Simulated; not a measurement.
# Mo8Ru5, PBE: a self-consistent calculation at fixed positions

Program: an electronic-structure code (development build), plane waves with its own PAW datasets. The cell is a known structure type with other elements put in, then strained and with its atoms displaced. It was generated, and needn't be a real material.

## Input

Lengths are in Å, energies in eV and positions fractional. Keys for the starting density, mixing and convergence are left out.

```yaml
crystal:
  lattice:
    - [9.242785, -0.080772, 0.119913]
    - [-0.027575, 3.228625, -0.055408]
    - [-2.076905, -0.087505, 6.058855]
  atoms:
    - { symbol: Mo, position: [0.502806, 0.478404, 0.122665] }
    - { symbol: Ru, position: [0.373173, 0.493658, 0.654582] }
    - { symbol: Mo, position: [0.782191, 0.503705, 0.612701] }
    - { symbol: Mo, position: [0.570237, 0.990578, 0.790386] }
    - { symbol: Ru, position: [0.787169, 0.493944, 0.973611] }
    - { symbol: Mo, position: [0.050684, 0.510249, 0.398944] }
    - { symbol: Ru, position: [0.985876, 0.999348, 0.624995] }
    - { symbol: Mo, position: [0.30392, 0.987528, 0.359372] }
    - { symbol: Mo, position: [0.784946, 0.991332, 0.241098] }
    - { symbol: Mo, position: [0.244645, 0.992122, 0.78887] }
    - { symbol: Ru, position: [0.587936, 0.002249, 0.428887] }
    - { symbol: Ru, position: [0.203163, 0.502907, 0.063348] }
    - { symbol: Mo, position: [0.002327, 0.977906, 0.003681] }
kpoints:
  mp_grid: { grid: [2, 6, 3], shift: [0.5, 0.5, 0.0] }
magnetization:
  spin_polarized: false
scf:
  occupations: { method: fermi_dirac }
  lower_state_search: "off"
hamiltonian:
  pseudopotentials: { kind: paw }
  xc: pbe
basis:
  ecutwfc: 420
```

## Result

- Free energy: -69029.4553 eV per cell, -5309.9581 eV per atom (its zero depends on the PAW datasets)
- Energy extrapolated to zero smearing: -69029.2576 eV per cell
- Valence electrons: 192
- k-points at the start of the run: 18
- Spin: not polarised

Electrons near each atom are the smooth valence density's integral over a sphere (radii in Å: Mo 1.40, Ru 1.40). The spheres may overlap, only waves up to 11 Å⁻¹ are summed, and the values aren't ionic charges.

| Atom | Electrons |
|---|---|
| Mo 1 | 12.84 |
| Ru 2 | 16.27 |
| Mo 3 | 13.39 |
| Mo 4 | 13.32 |
| Ru 5 | 16.14 |
| Mo 6 | 13.05 |
| Ru 7 | 16.27 |
| Mo 8 | 13.26 |
| Mo 9 | 13.29 |
| Mo 10 | 13.51 |
| Ru 11 | 16.05 |
| Ru 12 | 16.01 |
| Mo 13 | 13.32 |

Long-wave Fourier components of the smooth valence density, as its integral over the cell times exp(-iG·r), in electrons:

| h k l | d, Å | Re | Im |
|---|---|---|---|
| 1 0 0 | 8.780 | 1.66 | 0.41 |
| 0 0 1 | 6.083 | -2.91 | 6.35 |
| 1 0 -1 | 5.944 | 2.76 | 0.34 |
| 1 0 1 | 4.398 | 8.04 | -1.07 |
| 2 0 0 | 4.390 | -5.62 | 1.66 |
| 2 0 -1 | 4.244 | -2.98 | -5.63 |
| 0 1 0 | 3.227 | 6.35 | 2.09 |
| 1 0 -2 | 3.200 | 16.1 | 11.0 |
| 2 0 1 | 3.126 | -17.8 | -1.79 |
| 1 -1 0 | 3.056 | 1.27 | 0.57 |
| 0 0 2 | 3.041 | 7.11 | -9.29 |
| 3 0 -1 | 3.033 | -22.2 | -8.47 |
| 1 1 0 | 3.002 | 2.64 | 5.67 |
| 2 0 -2 | 2.972 | -9.61 | -3.80 |

This state isn't known to be the ground state.
